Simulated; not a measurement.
# Sr4Fe2F2O6, PBE: a self-consistent calculation at fixed positions

Program: an electronic-structure code (development build), plane waves with its own PAW datasets. The cell is disordered. It was generated, and needn't be a real material.

## Input

Lengths are in Å, energies in eV and positions fractional. Keys for the starting density, mixing and convergence are left out.

```yaml
crystal:
  lattice:
    - [7.03351, 0.8836, 0.681456]
    - [-0.278125, 5.650485, -1.160214]
    - [0.882454, -0.061104, 5.651913]
  atoms:
    - { symbol: Sr, position: [0.431373, 0.079831, 0.599533] }
    - { symbol: Sr, position: [0.378124, 0.605683, 0.173662] }
    - { symbol: Sr, position: [0.826721, 0.716514, 0.216553] }
    - { symbol: Sr, position: [0.135366, 0.124167, 0.166576] }
    - { symbol: Fe, position: [0.964482, 0.289702, 0.795046] }
    - { symbol: Fe, position: [0.530874, 0.573069, 0.609043] }
    - { symbol: F, position: [0.703562, 0.519944, 0.849264] }
    - { symbol: F, position: [0.195256, 0.388259, 0.53674] }
    - { symbol: O, position: [0.022482, 0.578234, 0.496651] }
    - { symbol: O, position: [0.620883, 0.230777, 0.942304] }
    - { symbol: O, position: [0.852556, 0.837572, 0.775922] }
    - { symbol: O, position: [0.239678, 0.516641, 0.801643] }
    - { symbol: O, position: [0.071, 0.872237, 0.493003] }
    - { symbol: O, position: [0.834072, 0.395707, 0.461579] }
kpoints:
  mp_grid: { grid: [3, 3, 4], shift: [0.0, 0.5, 0.0] }
magnetization:
  spin_polarized: false
scf:
  occupations: { method: fermi_dirac }
  lower_state_search: "off"
hamiltonian:
  pseudopotentials: { kind: paw }
  xc: pbe
basis:
  ecutwfc: 420
```

## Result

- Free energy: -28138.3879 eV per cell, -2009.8848 eV per atom (its zero depends on the PAW datasets)
- Energy extrapolated to zero smearing: -28138.0303 eV per cell
- Valence electrons: 122
- k-points at the start of the run: 19
- Spin: not polarised

Electrons near each atom are the smooth valence density's integral over a sphere (radii in Å: Sr 1.40, Fe 1.40, F 0.96, O 0.95). The spheres may overlap, only waves up to 11 Å⁻¹ are summed, and the values aren't ionic charges.

| Atom | Electrons |
|---|---|
| Sr 1 | 8.12 |
| Sr 2 | 8.18 |
| Sr 3 | 8.13 |
| Sr 4 | 8.13 |
| Fe 5 | 15.16 |
| Fe 6 | 15.42 |
| F 7 | 6.69 |
| F 8 | 6.79 |
| O 9 | 5.43 |
| O 10 | 5.39 |
| O 11 | 5.30 |
| O 12 | 5.52 |
| O 13 | 5.47 |
| O 14 | 5.48 |

Long-wave Fourier components of the smooth valence density, as its integral over the cell times exp(-iG·r), in electrons:

| h k l | d, Å | Re | Im |
|---|---|---|---|
| 1 0 0 | 6.859 | 9.24 | 2.84 |
| 0 1 0 | 5.602 | -30.7 | -4.78 |
| 0 0 1 | 5.387 | -15.2 | 24.4 |
| 1 0 1 | 4.913 | -7.52 | 6.06 |
| 1 1 0 | 4.603 | 2.22 | -14.5 |
| 0 1 -1 | 4.446 | -4.47 | 4.79 |
| 1 -1 0 | 4.115 | 12.0 | 4.79 |
| 1 -1 1 | 3.969 | -10.2 | 0.52 |
| 1 0 -1 | 3.779 | 8.60 | 9.04 |
| 1 1 -1 | 3.531 | -1.53 | -1.87 |
| 0 1 1 | 3.491 | 19.5 | -19.2 |
| 1 1 1 | 3.469 | 10.4 | 2.20 |
| 2 0 0 | 3.429 | 12.5 | 0.47 |
| 2 0 1 | 3.317 | -12.3 | 13.8 |

This state isn't known to be the ground state.
